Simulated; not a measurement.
# Rh3LuB, PBE: a self-consistent calculation at fixed positions

Program: an electronic-structure code (development build), plane waves with its own PAW datasets. The cell is strained, with displaced atoms. It was generated, and needn't be a real material.

## Input

Lengths are in Å, energies in eV and positions fractional. Keys for the starting density, mixing and convergence are left out.

```yaml
crystal:
  lattice:
    - [4.101994, 0.00228, 0.003453]
    - [0.00228, 4.119221, -0.003297]
    - [0.003453, -0.003297, 4.108531]
  atoms:
    - { symbol: Rh, position: [0.005343, 0.491498, 0.51584] }
    - { symbol: Rh, position: [0.503423, 0.99618, 0.503167] }
    - { symbol: Rh, position: [0.506676, 0.489545, 0.010035] }
    - { symbol: Lu, position: [0.003006, 0.013263, 0.004094] }
    - { symbol: B, position: [0.484099, 0.512317, 0.49149] }
kpoints:
  mp_grid: { grid: [5, 5, 5], shift: [0.0, 0.0, 0.5] }
magnetization:
  spin_polarized: false
scf:
  occupations: { method: fermi_dirac }
  lower_state_search: "off"
hamiltonian:
  pseudopotentials: { kind: paw }
  xc: pbe
basis:
  ecutwfc: 420
```

## Result

- Free energy: -34100.7946 eV per cell, -6820.1589 eV per atom (its zero depends on the PAW datasets)
- Energy extrapolated to zero smearing: -34100.7464 eV per cell
- Valence electrons: 79
- k-points at the start of the run: 63
- Spin: not polarised

Electrons near each atom are the smooth valence density's integral over a sphere (radii in Å: Rh 1.40, Lu 1.40, B 1.15). The spheres may overlap, only waves up to 11 Å⁻¹ are summed, and the values aren't ionic charges.

| Atom | Electrons |
|---|---|
| Rh 1 | 16.60 |
| Rh 2 | 16.59 |
| Rh 3 | 16.59 |
| Lu 4 | 23.06 |
| B 5 | 3.68 |

Long-wave Fourier components of the smooth valence density, as its integral over the cell times exp(-iG·r), in electrons:

| h k l | d, Å | Re | Im |
|---|---|---|---|
| 0 1 0 | 4.119 | 4.90 | -2.77 |
| 0 0 1 | 4.109 | 4.95 | 0.11 |
| 1 0 0 | 4.102 | 4.94 | -0.19 |
| 0 1 -1 | 2.911 | 7.66 | -1.40 |
| 1 1 0 | 2.908 | 7.64 | -1.68 |
| 0 1 1 | 2.907 | 7.61 | -2.42 |
| 1 0 1 | 2.905 | 7.83 | 1.54 |
| 1 -1 0 | 2.905 | 7.65 | 1.62 |
| 1 0 -1 | 2.900 | 7.73 | -0.75 |
| 1 -1 1 | 2.375 | 38.7 | -3.23 |
| 1 1 1 | 2.374 | 38.9 | -3.10 |
| 1 1 -1 | 2.374 | 38.9 | 0.84 |
| 1 -1 -1 | 2.369 | 38.9 | 0.70 |
| 0 2 0 | 2.060 | 34.0 | -0.25 |

This state isn't known to be the ground state.
